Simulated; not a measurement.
# TiRb2Cl6, PBE: a self-consistent calculation at fixed positions

Program: an electronic-structure code (development build), plane waves with its own PAW datasets. The cell is a known structure type with other elements put in, then strained and with its atoms displaced. It was generated, and needn't be a real material.

## Input

Lengths are in Å, energies in eV and positions fractional. Keys for the starting density, mixing and convergence are left out.

```yaml
crystal:
  lattice:
    - [0.03381, 4.892102, 4.99492]
    - [5.105873, -0.088479, 5.117208]
    - [4.968172, 4.87669, 0.049222]
  atoms:
    - { symbol: Ti, position: [0.988278, 0.009097, 0.970744] }
    - { symbol: Rb, position: [0.237188, 0.222026, 0.298317] }
    - { symbol: Rb, position: [0.837452, 0.687933, 0.72144] }
    - { symbol: Cl, position: [0.21195, 0.798039, 0.768787] }
    - { symbol: Cl, position: [0.733858, 0.222347, 0.786416] }
    - { symbol: Cl, position: [0.770803, 0.272554, 0.181938] }
    - { symbol: Cl, position: [0.21593, 0.77571, 0.219188] }
    - { symbol: Cl, position: [0.748521, 0.747268, 0.299521] }
    - { symbol: Cl, position: [0.275362, 0.241169, 0.720124] }
kpoints:
  mp_grid: { grid: [3, 3, 3], shift: [0.5, 0.0, 0.5] }
magnetization:
  spin_polarized: false
scf:
  occupations: { method: fermi_dirac }
  lower_state_search: "off"
hamiltonian:
  pseudopotentials: { kind: paw }
  xc: pbe
basis:
  ecutwfc: 420
```

## Result

- Free energy: -15526.4614 eV per cell, -1725.1624 eV per atom (its zero depends on the PAW datasets)
- Energy extrapolated to zero smearing: -15526.4613 eV per cell
- Valence electrons: 72
- k-points at the start of the run: 14
- Spin: not polarised

Electrons near each atom are the smooth valence density's integral over a sphere (radii in Å: Ti 1.40, Rb 1.40, Cl 1.28). The spheres may overlap, only waves up to 11 Å⁻¹ are summed, and the values aren't ionic charges.

| Atom | Electrons |
|---|---|
| Ti 1 | 11.28 |
| Rb 2 | 7.45 |
| Rb 3 | 7.47 |
| Cl 4 | 6.35 |
| Cl 5 | 6.28 |
| Cl 6 | 6.23 |
| Cl 7 | 6.25 |
| Cl 8 | 6.20 |
| Cl 9 | 6.19 |

Long-wave Fourier components of the smooth valence density, as its integral over the cell times exp(-iG·r), in electrons:

| h k l | d, Å | Re | Im |
|---|---|---|---|
| 0 1 0 | 5.899 | 11.7 | -1.21 |
| 1 1 1 | 5.760 | 15.6 | 1.69 |
| 1 0 0 | 5.711 | 16.0 | 0.08 |
| 0 0 1 | 5.687 | 9.15 | 2.46 |
| 1 1 0 | 5.029 | 7.36 | -0.11 |
| 0 1 1 | 5.017 | 9.03 | -1.18 |
| 1 0 1 | 4.928 | 7.90 | 5.51 |
| 1 2 1 | 3.614 | 9.55 | 7.73 |
| 1 -1 0 | 3.552 | 8.20 | -8.00 |
| 0 1 -1 | 3.545 | 8.57 | -2.69 |
| 2 1 1 | 3.495 | 8.98 | -0.85 |
| 1 0 -1 | 3.493 | 8.79 | -0.03 |
| 1 1 2 | 3.480 | 8.89 | -1.09 |
| 1 2 0 | 3.073 | 8.60 | -0.18 |

This state isn't known to be the ground state.
